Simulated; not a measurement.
# Tl2Ca2Se2O2, PBE: a self-consistent calculation at fixed positions

Program: an electronic-structure code (development build), plane waves with its own PAW datasets. The cell is a known structure type with other elements put in, at an estimated volume. It was generated, and needn't be a real material.

## Input

Lengths are in Å, energies in eV and positions fractional. Keys for the starting density, mixing and convergence are left out.

```yaml
crystal:
  lattice:
    - [2.054717, 3.558874, 0.0]
    - [-2.054717, 3.558874, 0.0]
    - [0.0, 0.0, 12.430495]
  atoms:
    - { symbol: Tl, position: [0.0, 0.0, 0.44016] }
    - { symbol: Tl, position: [0.0, 0.0, 0.94016] }
    - { symbol: Ca, position: [0.33333, 0.33334, 0.70707] }
    - { symbol: Ca, position: [0.66667, 0.66666, 0.20707] }
    - { symbol: Se, position: [0.66667, 0.66666, 0.52821] }
    - { symbol: Se, position: [0.33333, 0.33334, 0.02821] }
    - { symbol: O, position: [0.0, 0.0, 0.2756] }
    - { symbol: O, position: [0.0, 0.0, 0.7756] }
kpoints:
  mp_grid: { grid: [5, 5, 2], shift: [0.0, 0.0, 0.5] }
magnetization:
  spin_polarized: false
scf:
  occupations: { method: fermi_dirac, width: 0.0268 }
  lower_state_search: "off"
hamiltonian:
  pseudopotentials: { kind: paw }
  xc: pbe
basis:
  ecutwfc: 420
```

## Result

- Free energy: -38598.4775 eV per cell, -4824.8097 eV per atom (its zero depends on the PAW datasets)
- Energy extrapolated to zero smearing: -38598.4745 eV per cell
- Valence electrons: 90
- k-points at the start of the run: 5
- Spin: not polarised

Electrons near each atom are the smooth valence density's integral over a sphere (radii in Å: Tl 1.40, Ca 1.40, Se 1.40, O 0.95). The spheres may overlap, only waves up to 11 Å⁻¹ are summed, and the values aren't ionic charges.

| Atom | Electrons |
|---|---|
| Tl 1 | 11.58 |
| Tl 2 | 11.58 |
| Ca 3 | 8.35 |
| Ca 4 | 8.35 |
| Se 5 | 15.17 |
| Se 6 | 15.17 |
| O 7 | 5.61 |
| O 8 | 5.61 |

Long-wave Fourier components of the smooth valence density, as its integral over the cell times exp(-iG·r), in electrons:

| h k l | d, Å | Re | Im |
|---|---|---|---|
| 0 0 2 | 6.215 | 18.1 | -0.15 |
| 0 1 0 | 3.559 | 7.88 | 0.00 |
| 1 0 0 | 3.559 | 7.88 | 0.00 |
| 1 1 0 | 3.559 | 7.88 | 0.00 |
| 1 1 1 | 3.421 | -6.70 | 17.3 |
| 1 1 -1 | 3.421 | 6.70 | 17.3 |
| 0 1 1 | 3.421 | 6.70 | -17.3 |
| 0 1 -1 | 3.421 | -6.70 | -17.3 |
| 1 0 1 | 3.421 | 6.70 | -17.3 |
| 1 0 -1 | 3.421 | -6.70 | -17.3 |
| 0 0 4 | 3.108 | 31.1 | 4.41 |
| 0 1 2 | 3.088 | -3.90 | 19.4 |
| 0 1 -2 | 3.088 | -3.90 | -19.4 |
| 1 0 2 | 3.088 | -3.90 | 19.4 |

This state isn't known to be the ground state.
